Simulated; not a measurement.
# Nb8, PBE: a self-consistent calculation at fixed positions

Program: an electronic-structure code (development build), plane waves with its own PAW datasets. The cell is disordered. It was generated, and needn't be a real material.

## Input

Lengths are in Å, energies in eV and positions fractional. Keys for the starting density, mixing and convergence are left out.

```yaml
crystal:
  lattice:
    - [5.689694, 0.549587, 0.978155]
    - [0.119644, 4.86885, 0.550482]
    - [0.216111, 0.554525, 6.16255]
  atoms:
    - { symbol: Nb, position: [0.055797, 0.449888, 0.129546] }
    - { symbol: Nb, position: [0.61507, 0.974373, 0.407539] }
    - { symbol: Nb, position: [0.470595, 0.115195, 0.988247] }
    - { symbol: Nb, position: [0.525826, 0.553225, 0.196428] }
    - { symbol: Nb, position: [0.767499, 0.413268, 0.556851] }
    - { symbol: Nb, position: [0.11106, 0.887961, 0.337771] }
    - { symbol: Nb, position: [0.942546, 0.93079, 0.82499] }
    - { symbol: Nb, position: [0.256818, 0.333342, 0.615481] }
kpoints:
  mp_grid: { grid: [3, 4, 3], shift: [0.5, 0.5, 0.0] }
magnetization:
  spin_polarized: false
scf:
  occupations: { method: fermi_dirac }
  lower_state_search: "off"
hamiltonian:
  pseudopotentials: { kind: paw }
  xc: pbe
basis:
  ecutwfc: 420
```

## Result

- Free energy: -36413.1033 eV per cell, -4551.6379 eV per atom (its zero depends on the PAW datasets)
- Energy extrapolated to zero smearing: -36412.9339 eV per cell
- Valence electrons: 104
- k-points at the start of the run: 18
- Spin: not polarised

Electrons near each atom are the smooth valence density's integral over a sphere (radii in Å: Nb 1.40). The spheres may overlap, only waves up to 11 Å⁻¹ are summed, and the values aren't ionic charges.

| Atom | Electrons |
|---|---|
| Nb 1 | 11.41 |
| Nb 2 | 11.43 |
| Nb 3 | 11.51 |
| Nb 4 | 11.52 |
| Nb 5 | 11.44 |
| Nb 6 | 11.42 |
| Nb 7 | 11.25 |
| Nb 8 | 11.37 |

Long-wave Fourier components of the smooth valence density, as its integral over the cell times exp(-iG·r), in electrons:

| h k l | d, Å | Re | Im |
|---|---|---|---|
| 0 0 1 | 5.955 | -6.28 | -11.9 |
| 1 0 0 | 5.641 | -0.16 | 0.00 |
| 0 1 0 | 4.777 | 1.53 | -7.91 |
| 1 0 1 | 4.546 | -3.39 | 1.62 |
| 0 1 1 | 4.101 | 11.7 | 6.45 |
| 1 1 0 | 3.837 | -4.63 | 8.19 |
| 1 0 -1 | 3.757 | 1.50 | -11.7 |
| 1 1 1 | 3.718 | -11.3 | 3.05 |
| 1 -1 0 | 3.480 | 2.98 | -4.82 |
| 0 1 -1 | 3.439 | -7.83 | -4.23 |
| 1 -1 -1 | 3.023 | -2.15 | -7.72 |
| 1 -1 1 | 2.987 | 1.71 | 6.70 |
| 0 0 2 | 2.978 | 2.47 | -3.30 |
| 1 1 -1 | 2.888 | 2.00 | 6.73 |

This state isn't known to be the ground state.
